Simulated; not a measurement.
# Cs2Lu2Sb2, r2SCAN: a self-consistent calculation at fixed positions

Program: an electronic-structure code (development build), plane waves with its own PAW datasets. The cell is a known structure type with other elements put in, at an estimated volume. It was generated, and needn't be a real material.

## Input

Lengths are in Å, energies in eV and positions fractional. Keys for the starting density, mixing and convergence are left out.

```yaml
crystal:
  lattice:
    - [5.231457, 0.0, 0.0]
    - [-2.615728, 4.530575, 0.0]
    - [0.0, 0.0, 8.486949]
  atoms:
    - { symbol: Cs, position: [0.3333, 0.6667, 0.0] }
    - { symbol: Cs, position: [0.6666, 0.3333, 0.5] }
    - { symbol: Lu, position: [0.0, 0.0, 0.159] }
    - { symbol: Lu, position: [0.0, 0.0, 0.659] }
    - { symbol: Sb, position: [0.3333, 0.6667, 0.391] }
    - { symbol: Sb, position: [0.6666, 0.3333, 0.891] }
kpoints:
  mp_grid: { grid: [4, 4, 2], shift: [0.0, 0.0, 0.5] }
magnetization:
  spin_polarized: false
scf:
  occupations: { method: fermi_dirac }
  lower_state_search: "off"
hamiltonian:
  pseudopotentials: { kind: paw }
  xc: r2scan
basis:
  ecutwfc: 500
```

## Result

- Free energy: -53854.5259 eV per cell, -8975.7543 eV per atom (its zero depends on the PAW datasets)
- Energy extrapolated to zero smearing: -53854.4456 eV per cell
- Valence electrons: 98
- k-points at the start of the run: 10
- Spin: not polarised

Electrons near each atom are the smooth valence density's integral over a sphere (radii in Å: Cs 1.40, Lu 1.40, Sb 1.40). The spheres may overlap, only waves up to 11 Å⁻¹ are summed, and the values aren't ionic charges.

| Atom | Electrons |
|---|---|
| Cs 1 | 6.84 |
| Cs 2 | 6.84 |
| Lu 3 | 22.64 |
| Lu 4 | 22.64 |
| Sb 5 | 13.16 |
| Sb 6 | 13.16 |

Long-wave Fourier components of the smooth valence density, as its integral over the cell times exp(-iG·r), in electrons:

| h k l | d, Å | Re | Im |
|---|---|---|---|
| 0 1 0 | 4.531 | 24.0 | 0.00 |
| 1 0 0 | 4.531 | 24.0 | -0.01 |
| 1 -1 0 | 4.531 | 24.0 | -0.01 |
| 0 0 2 | 4.244 | -2.11 | -14.2 |
| 0 1 1 | 3.997 | 12.0 | -6.64 |
| 0 1 -1 | 3.997 | -12.0 | -6.64 |
| 1 0 1 | 3.997 | -12.0 | 6.64 |
| 1 0 -1 | 3.997 | 12.0 | 6.65 |
| 1 -1 1 | 3.997 | 12.0 | -6.64 |
| 1 -1 -1 | 3.997 | -12.0 | -6.65 |
| 0 1 2 | 3.097 | -19.3 | -40.4 |
| 0 1 -2 | 3.097 | -19.3 | 40.4 |
| 1 0 2 | 3.097 | -19.3 | -40.5 |
| 1 0 -2 | 3.097 | -19.3 | 40.5 |

This state isn't known to be the ground state.
